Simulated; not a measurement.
# Pd3Tl3P3, r2SCANh: a self-consistent calculation at fixed positions

Program: an electronic-structure code (development build), plane waves with its own PAW datasets. The cell is a known structure type with other elements put in, at an estimated volume. It was generated, and needn't be a real material.

## Input

Lengths are in Å, energies in eV and positions fractional. Keys for the starting density, mixing and convergence are left out.

```yaml
crystal:
  lattice:
    - [3.639101, 6.303103, 0.0]
    - [-3.639101, 6.303103, 0.0]
    - [0.0, 0.0, 3.523559]
  atoms:
    - { symbol: Pd, position: [0.0, 0.0, 0.5] }
    - { symbol: Tl, position: [0.245, 0.755, 0.0] }
    - { symbol: Tl, position: [0.755, 0.0, 0.0] }
    - { symbol: Tl, position: [0.0, 0.245, 0.0] }
    - { symbol: Pd, position: [0.3333, 0.3334, 0.0] }
    - { symbol: Pd, position: [0.6667, 0.6666, 0.0] }
    - { symbol: P, position: [0.585, 0.415, 0.5] }
    - { symbol: P, position: [0.415, 0.0, 0.5] }
    - { symbol: P, position: [0.0, 0.585, 0.5] }
kpoints:
  mp_grid: { grid: [2, 2, 3], shift: [0, 0, 0] }
magnetization:
  spin_polarized: false
scf:
  occupations: { method: fermi_dirac }
hamiltonian:
  pseudopotentials: { kind: paw }
  xc: r2scanh
basis:
  ecutwfc: 500
```

## Result

The hybrid ran on the mesh above. Its free energy and density were then corrected to a 3×3×5 mesh, by adding the change that an r2SCAN run showed between the two meshes.

- Free energy: -57601.6412 eV per cell, -6400.1824 eV per atom (its zero depends on the PAW datasets)
- Valence electrons: 108
- k-points at the start of the run: 6
- Spin: not polarised

Electrons near each atom are the smooth valence density's integral over a sphere (radii in Å: Pd 1.40, Tl 1.40, P 1.39). The spheres may overlap, only waves up to 11 Å⁻¹ are summed, and the values aren't ionic charges.

| Atom | Electrons |
|---|---|
| Pd 1 | 17.94 |
| Tl 2 | 11.54 |
| Tl 3 | 11.54 |
| Tl 4 | 11.54 |
| Pd 5 | 17.25 |
| Pd 6 | 17.25 |
| P 7 | 4.16 |
| P 8 | 4.16 |
| P 9 | 4.16 |

Long-wave Fourier components of the smooth valence density, as its integral over the cell times exp(-iG·r), in electrons:

| h k l | d, Å | Re | Im |
|---|---|---|---|
| 0 1 0 | 6.303 | 8.83 | 0.00 |
| 1 0 0 | 6.303 | 8.85 | 0.00 |
| 1 1 0 | 6.303 | 8.85 | 0.00 |
| 1 -1 0 | 3.639 | 29.2 | 11.3 |
| 1 2 0 | 3.639 | 29.2 | 11.3 |
| 2 1 0 | 3.639 | 29.2 | -11.3 |
| 0 0 1 | 3.524 | 30.2 | 0.00 |
| 0 2 0 | 3.152 | -3.49 | 0.00 |
| 2 0 0 | 3.152 | -3.51 | 0.00 |
| 2 2 0 | 3.152 | -3.51 | 0.00 |
| 0 1 1 | 3.076 | -15.0 | 0.00 |
| 0 1 -1 | 3.076 | -15.0 | 0.00 |
| 1 0 1 | 3.076 | -15.0 | 0.00 |
| 1 0 -1 | 3.076 | -15.0 | 0.00 |

This state isn't known to be the ground state.
